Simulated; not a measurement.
# Ir3Mn9N3Si8Re8La4, a composed functional: a self-consistent calculation at fixed positions

Program: an electronic-structure code (development build), plane waves with its own PAW datasets. The cell is a stack of two films. It was generated, and needn't be a real material.

## Input

Lengths are in Å, energies in eV and positions fractional. Keys for the starting density, mixing and convergence are left out.

```yaml
crystal:
  lattice:
    - [3.963634, -0.014071, 0.029811]
    - [0.014228, -3.969728, 0.011982]
    - [0.251609, -0.100005, 33.413594]
  atoms:
    - { symbol: Ir, position: [0.509048, 0.918836, 0.07559] }
    - { symbol: Ir, position: [0.464873, 0.897781, 0.197134] }
    - { symbol: Ir, position: [0.453109, 0.931408, 0.308787] }
    - { symbol: Mn, position: [0.472826, 0.390071, 0.023533] }
    - { symbol: Mn, position: [0.488513, 0.383534, 0.131416] }
    - { symbol: Mn, position: [0.500736, 0.449699, 0.248994] }
    - { symbol: Mn, position: [0.965873, 0.312062, 0.086634] }
    - { symbol: Mn, position: [0.948292, 0.407962, 0.193131] }
    - { symbol: Mn, position: [0.900465, 0.357981, 0.295147] }
    - { symbol: Mn, position: [0.954276, 0.903577, 0.025837] }
    - { symbol: Mn, position: [0.984221, 0.830058, 0.137469] }
    - { symbol: Mn, position: [0.931777, 0.857274, 0.244621] }
    - { symbol: "N", position: [0.961511, 0.343364, 0.028167] }
    - { symbol: "N", position: [0.915858, 0.37887, 0.140321] }
    - { symbol: "N", position: [0.895561, 0.391631, 0.241024] }
    - { symbol: Si, position: [0.55096, 0.753255, 0.63712] }
    - { symbol: Si, position: [0.033965, 0.332061, 0.972416] }
    - { symbol: Si, position: [0.020242, 0.805247, 0.462393] }
    - { symbol: Si, position: [0.544539, 0.260322, 0.780053] }
    - { symbol: Re, position: [0.547325, 0.803112, 0.409304] }
    - { symbol: Re, position: [0.037397, 0.379402, 0.742801] }
    - { symbol: Re, position: [0.532759, 0.294108, 0.363144] }
    - { symbol: Re, position: [0.010628, 0.78609, 0.687004] }
    - { symbol: Re, position: [0.979132, 0.345866, 0.408891] }
    - { symbol: Re, position: [0.514725, 0.837626, 0.73655] }
    - { symbol: Re, position: [0.011625, 0.838458, 0.354837] }
    - { symbol: Re, position: [0.57013, 0.301377, 0.6919] }
    - { symbol: La, position: [0.015047, 0.303917, 0.598845] }
    - { symbol: La, position: [0.540009, 0.804689, 0.934921] }
    - { symbol: La, position: [0.585196, 0.349128, 0.496659] }
    - { symbol: La, position: [0.971202, 0.777147, 0.830871] }
    - { symbol: Si, position: [0.531183, 0.848815, 0.569459] }
    - { symbol: Si, position: [0.03279, 0.345509, 0.898892] }
    - { symbol: Si, position: [0.010815, 0.854387, 0.524214] }
    - { symbol: Si, position: [0.49984, 0.295535, 0.856601] }
kpoints:
  mp_grid: { grid: [5, 5, 1], shift: [0.0, 0.0, 0.0] }
magnetization:
  spin_polarized: false
scf:
  occupations: { method: gaussian, width: 0.0154 }
  lower_state_search: "off"
hamiltonian:
  pseudopotentials: { kind: paw }
  xc:
    exchange: { pbe: { weight: 1.0, kappa: 0.47, mu: 0.1454 } }
    correlation: lyp
basis:
  ecutwfc: 420
```

## Result

- Free energy: -186861.5108 eV per cell, -5338.9003 eV per atom (its zero depends on the PAW datasets)
- Energy extrapolated to zero smearing: -186861.5081 eV per cell
- Valence electrons: 397
- k-points at the start of the run: 13
- Spin: not polarised

Electrons near each atom are the smooth valence density's integral over a sphere (radii in Å: Ir 1.40, Mn 1.40, N 1.02, Si 1.40, Re 1.40, La 1.40). The spheres may overlap, only waves up to 11 Å⁻¹ are summed, and the values aren't ionic charges.

| Atom | Electrons |
|---|---|
| Ir 1 | 16.03 |
| Ir 2 | 15.96 |
| Ir 3 | 16.36 |
| Mn 4 | 14.94 |
| Mn 5 | 15.27 |
| Mn 6 | 15.91 |
| Mn 7 | 15.48 |
| Mn 8 | 16.22 |
| Mn 9 | 15.30 |
| Mn 10 | 15.30 |
| Mn 11 | 15.05 |
| Mn 12 | 15.29 |
| N 13 | 5.23 |
| N 14 | 5.43 |
| N 15 | 5.82 |
| Si 16 | 3.78 |
| Si 17 | 3.83 |
| Si 18 | 3.97 |
| Si 19 | 4.18 |
| Re 20 | 14.14 |
| Re 21 | 14.19 |
| Re 22 | 14.43 |
| Re 23 | 14.07 |
| Re 24 | 14.17 |
| Re 25 | 14.38 |
| Re 26 | 14.14 |
| Re 27 | 14.16 |
| La 28 | 8.42 |
| La 29 | 8.36 |
| La 30 | 8.49 |
| La 31 | 8.42 |
| Si 32 | 3.70 |
| Si 33 | 3.65 |
| Si 34 | 3.91 |
| Si 35 | 3.63 |

Long-wave Fourier components of the smooth valence density, as its integral over the cell times exp(-iG·r), in electrons:

| h k l | d, Å | Re | Im |
|---|---|---|---|
| 0 0 1 | 33.410 | 21.5 | -89.5 |
| 0 0 2 | 16.705 | -57.7 | -31.6 |
| 0 0 3 | 11.137 | 39.7 | -53.5 |
| 0 0 4 | 8.353 | 9.68 | 5.72 |
| 0 0 5 | 6.682 | -10.1 | -1.96 |
| 0 0 6 | 5.568 | -17.1 | -44.9 |
| 0 0 7 | 4.773 | 18.0 | 4.99 |
| 0 0 8 | 4.176 | 11.9 | -1.26 |
| 0 1 0 | 3.970 | -9.88 | -6.57 |
| 1 0 0 | 3.963 | 7.75 | 33.6 |
| 0 1 1 | 3.945 | -6.00 | 0.32 |
| 1 0 1 | 3.943 | 19.9 | -2.87 |
| 0 1 -1 | 3.939 | 7.93 | -2.82 |
| 1 0 -1 | 3.929 | -10.2 | 0.56 |

This state isn't known to be the ground state.
